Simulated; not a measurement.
# Ca4Sb2, a composed functional: a self-consistent calculation at fixed positions

Program: an electronic-structure code (development build), plane waves with its own PAW datasets. The cell is a known structure type with other elements put in, then strained and with its atoms displaced. It was generated, and needn't be a real material.

## Input

Lengths are in Å, energies in eV and positions fractional. Keys for the starting density, mixing and convergence are left out.

```yaml
crystal:
  lattice:
    - [-0.048657, 4.703384, 0.001116]
    - [4.760722, -0.048657, -0.002456]
    - [2.360305, 2.325422, -8.335504]
  atoms:
    - { symbol: Ca, position: [0.47073, 0.02574, 0.004838] }
    - { symbol: Ca, position: [0.999643, 0.467615, 0.988339] }
    - { symbol: Ca, position: [0.284363, 0.303146, 0.344912] }
    - { symbol: Ca, position: [0.66175, 0.653344, 0.68396] }
    - { symbol: Sb, position: [0.162312, 0.174355, 0.708473] }
    - { symbol: Sb, position: [0.810067, 0.859046, 0.303061] }
kpoints:
  mp_grid: { grid: [3, 3, 1], shift: [0, 0, 0] }
magnetization:
  spin_polarized: false
scf:
  occupations: { method: fermi_dirac, width: 0.1179 }
hamiltonian:
  pseudopotentials: { kind: paw }
  xc:
    exchange: hjs_pbesol
    correlation: pbesol
    exx: { coeff: 0.231, omega: 0.294 }
basis:
  ecutwfc: 420
```

## Result

The hybrid ran on the mesh above. Its free energy and density were then corrected to a 4×4×2 mesh, by adding the change that a PBEsol run showed between the two meshes.

- Free energy: -20069.8967 eV per cell, -3344.9828 eV per atom (its zero depends on the PAW datasets)
- Valence electrons: 70
- k-points at the start of the run: 5
- Spin: not polarised

Electrons near each atom are the smooth valence density's integral over a sphere (radii in Å: Ca 1.40, Sb 1.40). The spheres may overlap, only waves up to 11 Å⁻¹ are summed, and the values aren't ionic charges.

| Atom | Electrons |
|---|---|
| Ca 1 | 8.43 |
| Ca 2 | 8.45 |
| Ca 3 | 8.36 |
| Ca 4 | 8.38 |
| Sb 5 | 13.24 |
| Sb 6 | 13.19 |

Long-wave Fourier components of the smooth valence density, as its integral over the cell times exp(-iG·r), in electrons:

| h k l | d, Å | Re | Im |
|---|---|---|---|
| 0 0 1 | 8.335 | 1.20 | 1.45 |
| 0 1 1 | 4.578 | 6.73 | -5.95 |
| 0 1 0 | 4.576 | 6.19 | -4.95 |
| 1 0 0 | 4.527 | 5.03 | -1.34 |
| 1 0 1 | 4.526 | 7.76 | -0.45 |
| 0 0 2 | 4.167 | -11.9 | 3.33 |
| 0 1 2 | 3.617 | -5.89 | -0.80 |
| 0 1 -1 | 3.613 | -7.47 | 2.62 |
| 1 0 -1 | 3.590 | -7.91 | -1.03 |
| 1 0 2 | 3.589 | -5.50 | -0.26 |
| 1 -1 0 | 3.380 | 19.7 | 3.29 |
| 1 1 1 | 3.312 | 18.6 | -0.15 |
| 1 -1 -1 | 3.134 | -24.3 | -3.02 |
| 1 -1 1 | 3.131 | -19.0 | -1.24 |

This state isn't known to be the ground state.
